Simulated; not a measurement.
# Pb2BLi4, r2SCAN: a self-consistent calculation at fixed positions

Program: an electronic-structure code (development build), plane waves with its own PAW datasets. The cell is a known structure type with other elements put in, at an estimated volume. It was generated, and needn't be a real material.

## Input

Lengths are in Å, energies in eV and positions fractional. Keys for the starting density, mixing and convergence are left out.

```yaml
crystal:
  lattice:
    - [4.944298, 0.0, 0.0]
    - [-2.472149, 4.281895, 0.0]
    - [-2.472149, 1.427298, 6.769209]
  atoms:
    - { symbol: Pb, position: [0.40695, 0.59305, 0.22085] }
    - { symbol: Pb, position: [0.26645, 0.73355, 0.79935] }
    - { symbol: B, position: [0.1244, 0.8756, 0.3732] }
    - { symbol: Li, position: [0.836, 0.164, 0.508] }
    - { symbol: Li, position: [0.7006, 0.2994, 0.1018] }
    - { symbol: Li, position: [0.9967, 0.0033, 0.9901] }
    - { symbol: Li, position: [0.541, 0.459, 0.623] }
kpoints:
  mp_grid: { grid: [4, 4, 3], shift: [0.5, 0.5, 0.0] }
magnetization:
  spin_polarized: false
scf:
  occupations: { method: fermi_dirac }
  lower_state_search: "off"
hamiltonian:
  pseudopotentials: { kind: paw }
  xc: r2scan
basis:
  ecutwfc: 500
```

## Result

- Free energy: -24817.1170 eV per cell, -3545.3024 eV per atom (its zero depends on the PAW datasets)
- Energy extrapolated to zero smearing: -24817.0665 eV per cell
- Valence electrons: 43
- k-points at the start of the run: 16
- Spin: not polarised

Electrons near each atom are the smooth valence density's integral over a sphere (radii in Å: Pb 1.40, B 1.15, Li 1.40). The spheres may overlap, only waves up to 11 Å⁻¹ are summed, and the values aren't ionic charges.

| Atom | Electrons |
|---|---|
| Pb 1 | 12.09 |
| Pb 2 | 12.09 |
| B 3 | 2.10 |
| Li 4 | 2.39 |
| Li 5 | 2.50 |
| Li 6 | 2.53 |
| Li 7 | 2.53 |

Long-wave Fourier components of the smooth valence density, as its integral over the cell times exp(-iG·r), in electrons:

| h k l | d, Å | Re | Im |
|---|---|---|---|
| 0 0 1 | 6.769 | 4.36 | -1.60 |
| 0 1 0 | 4.190 | -7.33 | 12.3 |
| 1 -1 -1 | 4.190 | -7.33 | 12.3 |
| 1 0 0 | 4.190 | -7.33 | -12.3 |
| 0 1 1 | 3.945 | -4.33 | 8.48 |
| 1 0 -1 | 3.945 | -4.33 | -8.48 |
| 1 -1 0 | 3.945 | -4.31 | 8.48 |
| 0 0 2 | 3.385 | -10.5 | -0.17 |
| 0 1 -1 | 3.273 | 2.78 | -1.32 |
| 1 0 1 | 3.273 | 2.78 | 1.32 |
| 1 -1 -2 | 3.273 | 2.75 | -1.34 |
| 0 1 2 | 2.947 | 2.92 | -6.80 |
| 1 0 -2 | 2.947 | 2.92 | 6.80 |
| 1 -1 1 | 2.947 | 2.94 | -6.78 |

This state isn't known to be the ground state.
